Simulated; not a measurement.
# N3TmB2, a composed functional: a self-consistent calculation at fixed positions

Program: an electronic-structure code (development build), plane waves with its own PAW datasets. The cell is a known structure type with other elements put in, then strained and with its atoms displaced. It was generated, and needn't be a real material.

## Input

Lengths are in Å, energies in eV and positions fractional. Keys for the starting density, mixing and convergence are left out.

```yaml
crystal:
  lattice:
    - [2.651625, 4.454154, -0.035222]
    - [-2.568552, 4.406191, -0.08202]
    - [0.025812, -0.037334, 2.863932]
  atoms:
    - { symbol: "N", position: [0.512993, 0.497157, 0.524367] }
    - { symbol: "N", position: [0.523777, 0.010546, 0.526876] }
    - { symbol: "N", position: [0.985903, 0.487253, 0.526419] }
    - { symbol: Tm, position: [0.010748, 0.01447, 0.99753] }
    - { symbol: B, position: [0.29292, 0.334979, 0.033219] }
    - { symbol: B, position: [0.653745, 0.663883, 0.00891] }
kpoints:
  mp_grid: { grid: [4, 4, 6], shift: [0.0, 0.0, 0.0] }
magnetization:
  spin_polarized: false
scf:
  occupations: { method: fermi_dirac, width: 0.1238 }
  lower_state_search: "off"
hamiltonian:
  pseudopotentials: { kind: paw }
  xc: { exchange: pbe, correlation: lyp }
basis:
  ecutwfc: 420
```

## Result

- Free energy: -14357.7763 eV per cell, -2392.9627 eV per atom (its zero depends on the PAW datasets)
- Energy extrapolated to zero smearing: -14357.5043 eV per cell
- Valence electrons: 44
- k-points at the start of the run: 52
- Spin: not polarised

Electrons near each atom are the smooth valence density's integral over a sphere (radii in Å: N 1.02, Tm 1.40, B 1.15). The spheres may overlap, only waves up to 11 Å⁻¹ are summed, and the values aren't ionic charges.

| Atom | Electrons |
|---|---|
| N 1 | 4.55 |
| N 2 | 4.53 |
| N 3 | 4.61 |
| Tm 4 | 20.87 |
| B 5 | 2.30 |
| B 6 | 2.36 |

Long-wave Fourier components of the smooth valence density, as its integral over the cell times exp(-iG·r), in electrons:

| h k l | d, Å | Re | Im |
|---|---|---|---|
| 1 0 0 | 4.534 | 13.0 | -0.21 |
| 0 1 0 | 4.460 | 12.5 | -2.43 |
| 1 1 0 | 4.428 | 12.3 | -3.41 |
| 0 0 1 | 2.863 | 7.89 | 1.54 |
| 1 -1 0 | 2.609 | 13.3 | 0.64 |
| 2 1 0 | 2.591 | 12.6 | -3.98 |
| 1 2 0 | 2.549 | 12.5 | -1.57 |
| 0 1 -1 | 2.442 | 15.7 | -0.71 |
| 1 1 -1 | 2.434 | 15.2 | -2.18 |
| 1 0 1 | 2.423 | 15.4 | -2.02 |
| 1 0 -1 | 2.418 | 15.9 | -1.77 |
| 0 1 1 | 2.378 | 15.4 | -0.88 |
| 1 1 1 | 2.376 | 15.2 | -2.40 |
| 2 0 0 | 2.267 | 19.4 | -2.74 |

This state isn't known to be the ground state.
